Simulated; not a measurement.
# Au2Ni3S2, PBE +U: a self-consistent calculation at fixed positions

Program: an electronic-structure code (development build), plane waves with its own PAW datasets. The cell is a known structure type with other elements put in, at an estimated volume. It was generated, and needn't be a real material.

## Input

Lengths are in Å, energies in eV and positions fractional. Keys for the starting density, mixing and convergence are left out.

```yaml
crystal:
  lattice:
    - [2.57549652, -1.48696071, -4.2057635]
    - [0.0, 2.97393132, -4.2057635]
    - [2.57549652, 1.48696071, 4.2057635]
  atoms:
    - { symbol: Au, position: [0.0, 0.0, 0.0] }
    - { symbol: Au, position: [0.5, 0.5, 0.5] }
    - { symbol: Ni, position: [0.5, 0.0, 0.5] }
    - { symbol: Ni, position: [0.0, 0.5, 0.5] }
    - { symbol: Ni, position: [0.0, 0.0, 0.5] }
    - { symbol: S, position: [0.285, 0.285, 0.855] }
    - { symbol: S, position: [0.715, 0.715, 0.145] }
kpoints:
  mp_grid: { grid: [4, 4, 4], shift: [0.0, 0.0, 0.0] }
magnetization:
  spin_polarized: true
scf:
  occupations: { method: fermi_dirac, width: 0.072 }
hamiltonian:
  pseudopotentials: { kind: paw }
  xc: pbe
  hubbard:
    projectors: all-electron-ortho-atomic
    sites:
      - { species: Ni, l: d, u_eff: 6.66 }
      - { species: S, l: p, u_eff: 0.0 }
    v: [{ species: [Ni, S], l: [d, p], v: 0.54, r_cut: 2.529 }]
total_charge: -1
basis:
  ecutwfc: 420
```

## Result

- Free energy: -45597.5058 eV per cell, -6513.9294 eV per atom (its zero depends on the PAW datasets)
- Energy extrapolated to zero smearing: -45597.4848 eV per cell
- Valence electrons: 105
- k-points at the start of the run: 13
- Spin: collinear, with every site's spin moment under 0.01 μB

Electrons near each atom are the smooth valence density's integral over a sphere (radii in Å: Au 1.40, Ni 1.38, S 1.32). The spheres may overlap, only waves up to 11 Å⁻¹ are summed, and the values aren't ionic charges.

| Atom | Electrons |
|---|---|
| Au 1 | 18.08 |
| Au 2 | 18.09 |
| Ni 3 | 18.54 |
| Ni 4 | 18.54 |
| Ni 5 | 18.54 |
| S 6 | 5.79 |
| S 7 | 5.79 |

Long-wave Fourier components of the smooth valence density, as its integral over the cell times exp(-iG·r), in electrons:

| h k l | d, Å | Re | Im |
|---|---|---|---|
| 0 0 1 | 4.206 | -41.7 | 0.00 |
| 0 1 0 | 4.206 | 13.8 | 0.00 |
| 1 1 -1 | 4.206 | 13.8 | 0.00 |
| 1 0 0 | 4.206 | 13.8 | 0.00 |
| 0 1 -1 | 3.642 | 6.12 | 0.00 |
| 1 1 0 | 3.642 | 6.12 | 0.00 |
| 1 0 -1 | 3.642 | 6.12 | 0.00 |
| 0 1 1 | 2.575 | 9.94 | 0.00 |
| 1 0 1 | 2.575 | 9.94 | 0.00 |
| 1 1 -2 | 2.575 | 9.94 | 0.00 |
| 1 2 -1 | 2.575 | 11.3 | 0.00 |
| 1 -1 0 | 2.575 | 11.3 | 0.00 |
| 2 1 -1 | 2.575 | 11.3 | 0.00 |
| 0 1 -2 | 2.196 | 9.27 | 0.00 |

This state isn't known to be the ground state.
